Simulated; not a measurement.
# F6Ti2, r2SCAN +U: a self-consistent calculation at fixed positions

Program: an electronic-structure code (development build), plane waves with its own PAW datasets. The cell matches entry 1540115 of the Crystallography Open Database, at 1.032 times its volume per atom.

## Input

Lengths are in Å, energies in eV and positions fractional. Keys for the starting density, mixing and convergence are left out.

```yaml
crystal:
  lattice:
    - [2.74513172, 1.58489956, 4.59462242]
    - [-2.74513172, 1.58489956, 4.59462242]
    - [0.0, -3.16980923, 4.59462242]
  atoms:
    - { symbol: F, position: [0.8103, 0.6897, 0.25] }
    - { symbol: F, position: [0.25, 0.8103, 0.6897] }
    - { symbol: F, position: [0.6897, 0.25, 0.8103] }
    - { symbol: F, position: [0.1897, 0.3103, 0.75] }
    - { symbol: F, position: [0.75, 0.1897, 0.3103] }
    - { symbol: F, position: [0.3103, 0.75, 0.1897] }
    - { symbol: Ti, position: [0.0, 0.0, 0.0] }
    - { symbol: Ti, position: [0.5, 0.5, 0.5] }
kpoints:
  mp_grid: { grid: [4, 4, 4], shift: [0.0, 0.0, 0.0] }
magnetization:
  spin_polarized: true
scf:
  occupations: { method: fermi_dirac }
hamiltonian:
  pseudopotentials: { kind: paw }
  xc: r2scan
  hubbard:
    projectors: all-electron-ortho-atomic
    sites: [{ species: Ti, l: d, u: 5.96, j: 0.72 }]
basis:
  ecutwfc: 500
```

## Result

- Free energy: -9874.1858 eV per cell, -1234.2732 eV per atom (its zero depends on the PAW datasets)
- Energy extrapolated to zero smearing: -9874.1858 eV per cell
- Valence electrons: 66
- k-points at the start of the run: 36 (the crystal's symmetry wasn't imposed)
- Spin: collinear
- Total spin moment of the cell: about 2.0 μB

Electrons near each atom are the smooth valence density's integral over a sphere (radii in Å: F 0.96, Ti 1.40). The spheres may overlap, only waves up to 11 Å⁻¹ are summed, and the values aren't ionic charges. The spin moments are the program's own, from other spheres that don't overlap.

| Atom | Electrons | Spin moment, μB |
|---|---|---|
| F 1 | 6.81 | 0.00 |
| F 2 | 6.81 | 0.01 |
| F 3 | 6.81 | 0.00 |
| F 4 | 6.81 | 0.00 |
| F 5 | 6.81 | 0.01 |
| F 6 | 6.81 | 0.00 |
| Ti 7 | 11.25 | 0.74 |
| Ti 8 | 11.25 | 0.74 |

Long-wave Fourier components of the smooth valence density, as its integral over the cell times exp(-iG·r), in electrons:

| h k l | d, Å | Re | Im |
|---|---|---|---|
| 0 0 1 | 4.495 | 0.03 | 0.00 |
| 0 1 0 | 4.495 | -0.03 | 0.00 |
| 0 1 1 | 3.914 | 27.1 | 0.00 |
| 1 0 1 | 3.914 | 27.2 | 0.00 |
| 1 1 0 | 3.914 | 27.2 | 0.00 |
| 1 1 2 | 2.790 | 4.37 | 0.00 |
| 1 2 1 | 2.790 | 4.37 | 0.00 |
| 2 1 1 | 2.790 | 4.32 | 0.00 |
| 0 1 -1 | 2.745 | 1.34 | 0.00 |
| 1 0 -1 | 2.745 | 1.24 | 0.00 |
| 1 -1 0 | 2.745 | 1.24 | 0.00 |
| 2 1 2 | 2.385 | 0.18 | 0.00 |
| 2 2 1 | 2.385 | -0.18 | 0.00 |
| 0 1 2 | 2.357 | 13.5 | 0.00 |

This state isn't known to be the ground state.
